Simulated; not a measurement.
# Na3HgP2, a composed functional: a self-consistent calculation at fixed positions

Program: an electronic-structure code (development build), plane waves with its own PAW datasets. The cell is a crystal's, with a point defect. It was generated, and needn't be a real material.

## Input

Lengths are in Å, energies in eV and positions fractional. Keys for the starting density, mixing and convergence are left out.

```yaml
crystal:
  lattice:
    - [5.02321, -0.000227, -0.003726]
    - [-2.511801, 4.321718, 0.016838]
    - [-0.00618, -2.851778, 8.458077]
  atoms:
    - { symbol: Na, position: [0.792461, 0.58422, 0.379679] }
    - { symbol: Hg, position: [0.000462, 0.994734, 0.988461] }
    - { symbol: P, position: [0.091531, 0.187783, 0.292134] }
    - { symbol: P, position: [0.908815, 0.818615, 0.717322] }
    - { symbol: Na, position: [0.399838, 0.814619, 0.206879] }
    - { symbol: Na, position: [0.57437, 0.188046, 0.788148] }
kpoints:
  mp_grid: { grid: [4, 5, 2], shift: [0.5, 0.0, 0.0] }
magnetization:
  spin_polarized: false
scf:
  occupations: { method: fermi_dirac, width: 0.1045 }
  lower_state_search: "off"
hamiltonian:
  pseudopotentials: { kind: paw }
  xc: { exchange: { rpw86: 0.31, b88: 0.69 }, correlation: pbesol }
total_charge: -2
basis:
  ecutwfc: 420
```

## Result

- Free energy: -19882.7552 eV per cell, -3313.7925 eV per atom (its zero depends on the PAW datasets)
- Energy extrapolated to zero smearing: -19882.7138 eV per cell
- Valence electrons: 59
- k-points at the start of the run: 20
- Spin: not polarised

Electrons near each atom are the smooth valence density's integral over a sphere (radii in Å: Na 1.40, Hg 1.40, P 1.39). The spheres may overlap, only waves up to 11 Å⁻¹ are summed, and the values aren't ionic charges.

| Atom | Electrons |
|---|---|
| Na 1 | 8.33 |
| Hg 2 | 18.83 |
| P 3 | 4.47 |
| P 4 | 4.62 |
| Na 5 | 8.33 |
| Na 6 | 8.32 |

Long-wave Fourier components of the smooth valence density, as its integral over the cell times exp(-iG·r), in electrons:

| h k l | d, Å | Re | Im |
|---|---|---|---|
| 0 0 1 | 8.468 | 14.7 | -4.26 |
| 1 -1 0 | 4.284 | 10.9 | -8.73 |
| 1 0 0 | 4.282 | 10.3 | 6.09 |
| 0 1 -1 | 4.255 | 11.0 | -7.40 |
| 0 0 2 | 4.234 | -2.91 | 9.57 |
| 1 0 -1 | 4.106 | 15.2 | -4.63 |
| 1 -1 1 | 4.104 | 16.4 | 4.92 |
| 0 1 0 | 4.100 | 17.1 | 4.10 |
| 1 -1 -1 | 3.593 | 2.80 | 3.71 |
| 1 0 1 | 3.588 | 3.60 | -6.14 |
| 0 1 -2 | 3.561 | 2.18 | 5.01 |
| 0 1 1 | 3.303 | 29.3 | 3.24 |
| 1 0 -2 | 3.298 | 29.3 | -2.94 |
| 1 -1 2 | 3.294 | 29.2 | 4.64 |

This state isn't known to be the ground state.
